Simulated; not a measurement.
# La4S8Cu4, r2SCAN: a self-consistent calculation at fixed positions

Program: an electronic-structure code (development build), plane waves with its own PAW datasets. The cell is strained, with displaced atoms. It was generated, and needn't be a real material.

## Input

Lengths are in Å, energies in eV and positions fractional. Keys for the starting density, mixing and convergence are left out.

```yaml
crystal:
  lattice:
    - [6.69071, 0.031133, 0.015227]
    - [0.034387, 7.248505, -0.033962]
    - [-1.047602, -0.03675, 6.791247]
  atoms:
    - { symbol: La, position: [0.803346, 0.051595, 0.198993] }
    - { symbol: La, position: [0.192152, 0.557509, 0.301755] }
    - { symbol: La, position: [0.194827, 0.94931, 0.801298] }
    - { symbol: La, position: [0.812322, 0.448981, 0.695958] }
    - { symbol: S, position: [0.41274, 0.622816, 0.725401] }
    - { symbol: S, position: [0.578332, 0.123855, 0.78087] }
    - { symbol: S, position: [0.582229, 0.384595, 0.279241] }
    - { symbol: S, position: [0.414773, 0.883201, 0.217072] }
    - { symbol: Cu, position: [0.412316, 0.15264, 0.442204] }
    - { symbol: Cu, position: [0.585409, 0.649959, 0.062136] }
    - { symbol: Cu, position: [0.587757, 0.84844, 0.56789] }
    - { symbol: Cu, position: [0.412073, 0.346586, 0.934032] }
    - { symbol: S, position: [0.083119, 0.224058, 0.511288] }
    - { symbol: S, position: [0.921515, 0.727465, 0.004164] }
    - { symbol: S, position: [0.912867, 0.76695, 0.494706] }
    - { symbol: S, position: [0.088307, 0.272615, 0.000959] }
kpoints:
  mp_grid: { grid: [3, 3, 3], shift: [0.5, 0.5, 0.5] }
magnetization:
  spin_polarized: false
scf:
  occupations: { method: cold, width: 0.0228 }
  lower_state_search: "off"
hamiltonian:
  pseudopotentials: { kind: paw }
  xc: r2scan
basis:
  ecutwfc: 500
```

## Result

- Free energy: -58857.0830 eV per cell, -3678.5677 eV per atom (its zero depends on the PAW datasets)
- Energy extrapolated to zero smearing: -58857.0830 eV per cell
- Valence electrons: 168
- k-points at the start of the run: 14
- Spin: not polarised

Electrons near each atom are the smooth valence density's integral over a sphere (radii in Å: La 1.40, S 1.32, Cu 1.40). The spheres may overlap, only waves up to 11 Å⁻¹ are summed, and the values aren't ionic charges.

| Atom | Electrons |
|---|---|
| La 1 | 8.15 |
| La 2 | 8.16 |
| La 3 | 8.18 |
| La 4 | 8.15 |
| S 5 | 5.47 |
| S 6 | 5.49 |
| S 7 | 5.46 |
| S 8 | 5.46 |
| Cu 9 | 18.57 |
| Cu 10 | 18.59 |
| Cu 11 | 18.56 |
| Cu 12 | 18.64 |
| S 13 | 5.48 |
| S 14 | 5.48 |
| S 15 | 5.49 |
| S 16 | 5.48 |

Long-wave Fourier components of the smooth valence density, as its integral over the cell times exp(-iG·r), in electrons:

| h k l | d, Å | Re | Im |
|---|---|---|---|
| 0 1 0 | 7.248 | -0.09 | 0.05 |
| 0 0 1 | 6.793 | 0.07 | 1.47 |
| 1 0 0 | 6.615 | -48.8 | -0.80 |
| 1 0 -1 | 5.141 | -1.21 | 0.43 |
| 0 1 -1 | 4.980 | -28.6 | -0.23 |
| 0 1 1 | 4.934 | -26.6 | 0.83 |
| 1 1 0 | 4.905 | -23.6 | 0.14 |
| 1 -1 0 | 4.867 | 22.8 | -0.64 |
| 1 0 1 | 4.419 | 0.28 | -1.31 |
| 1 1 -1 | 4.220 | 21.0 | 1.37 |
| 1 -1 -1 | 4.167 | 21.4 | 0.26 |
| 1 -1 1 | 3.775 | 33.0 | 0.68 |
| 1 1 1 | 3.772 | 34.2 | -1.47 |
| 0 2 0 | 3.624 | -17.0 | -0.96 |

This state isn't known to be the ground state.
